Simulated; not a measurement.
# OsS2O6H4, a composed functional: a self-consistent calculation at fixed positions

Program: an electronic-structure code (development build), plane waves with its own PAW datasets. The cell is a known structure type with other elements put in, then strained and with its atoms displaced. It was generated, and needn't be a real material.

## Input

Lengths are in Å, energies in eV and positions fractional. Keys for the starting density, mixing and convergence are left out.

```yaml
crystal:
  lattice:
    - [-0.0287, 5.26436, 0.018961]
    - [5.334521, -0.0287, 0.047099]
    - [2.613207, 2.601847, -4.337798]
  atoms:
    - { symbol: Os, position: [0.495628, 0.496726, 0.006359] }
    - { symbol: S, position: [0.233164, 0.735424, 0.492082] }
    - { symbol: S, position: [0.762906, 0.244639, 0.493724] }
    - { symbol: O, position: [0.307942, 0.319091, 0.380564] }
    - { symbol: O, position: [0.68097, 0.696324, 0.627251] }
    - { symbol: O, position: [0.745004, 0.747482, 0.019794] }
    - { symbol: O, position: [0.760633, 0.257691, 0.997135] }
    - { symbol: O, position: [0.249087, 0.24107, 0.995354] }
    - { symbol: O, position: [0.243834, 0.751234, 0.01789] }
    - { symbol: H, position: [0.88895, 0.878455, 0.967901] }
    - { symbol: H, position: [0.873357, 0.119862, 0.008579] }
    - { symbol: H, position: [0.115497, 0.120438, 0.004677] }
    - { symbol: H, position: [0.146921, 0.893451, 0.980233] }
kpoints:
  mp_grid: { grid: [4, 4, 4], shift: [0.5, 0.0, 0.0] }
magnetization:
  spin_polarized: false
scf:
  occupations: { method: cold, width: 0.0471 }
  lower_state_search: "off"
hamiltonian:
  pseudopotentials: { kind: paw }
  xc: { exchange: pbe, correlation: pbe }
basis:
  ecutwfc: 420
```

## Result

- Free energy: -16637.4726 eV per cell, -1279.8056 eV per atom (its zero depends on the PAW datasets)
- Energy extrapolated to zero smearing: -16637.4719 eV per cell
- Valence electrons: 68
- k-points at the start of the run: 32
- Spin: not polarised

Electrons near each atom are the smooth valence density's integral over a sphere (radii in Å: Os 1.40, S 1.32, O 0.95, H 0.66). The spheres may overlap, only waves up to 11 Å⁻¹ are summed, and the values aren't ionic charges.

| Atom | Electrons |
|---|---|
| Os 1 | 17.22 |
| S 2 | 4.76 |
| S 3 | 4.76 |
| O 4 | 5.84 |
| O 5 | 5.79 |
| O 6 | 5.96 |
| O 7 | 5.87 |
| O 8 | 5.91 |
| O 9 | 5.90 |
| H 10 | 1.37 |
| H 11 | 1.11 |
| H 12 | 1.22 |
| H 13 | 1.20 |

Long-wave Fourier components of the smooth valence density, as its integral over the cell times exp(-iG·r), in electrons:

| h k l | d, Å | Re | Im |
|---|---|---|---|
| 0 1 0 | 4.590 | -14.1 | -0.08 |
| 1 0 0 | 4.524 | -12.8 | -0.50 |
| 0 1 1 | 4.517 | -12.2 | 0.57 |
| 1 0 1 | 4.495 | -14.0 | 0.08 |
| 0 0 1 | 4.370 | 19.8 | -1.46 |
| 1 -1 0 | 3.767 | 14.7 | 0.89 |
| 1 1 1 | 3.726 | 14.7 | -2.11 |
| 1 -1 1 | 2.864 | 7.64 | -0.88 |
| 1 1 0 | 2.861 | 7.64 | -0.12 |
| 1 -1 -1 | 2.843 | 7.59 | -1.03 |
| 1 1 2 | 2.811 | 7.17 | -0.05 |
| 0 2 1 | 2.667 | 3.23 | 0.34 |
| 2 0 1 | 2.632 | 3.02 | 1.44 |
| 0 1 -1 | 2.576 | 0.08 | -0.71 |

This state isn't known to be the ground state.
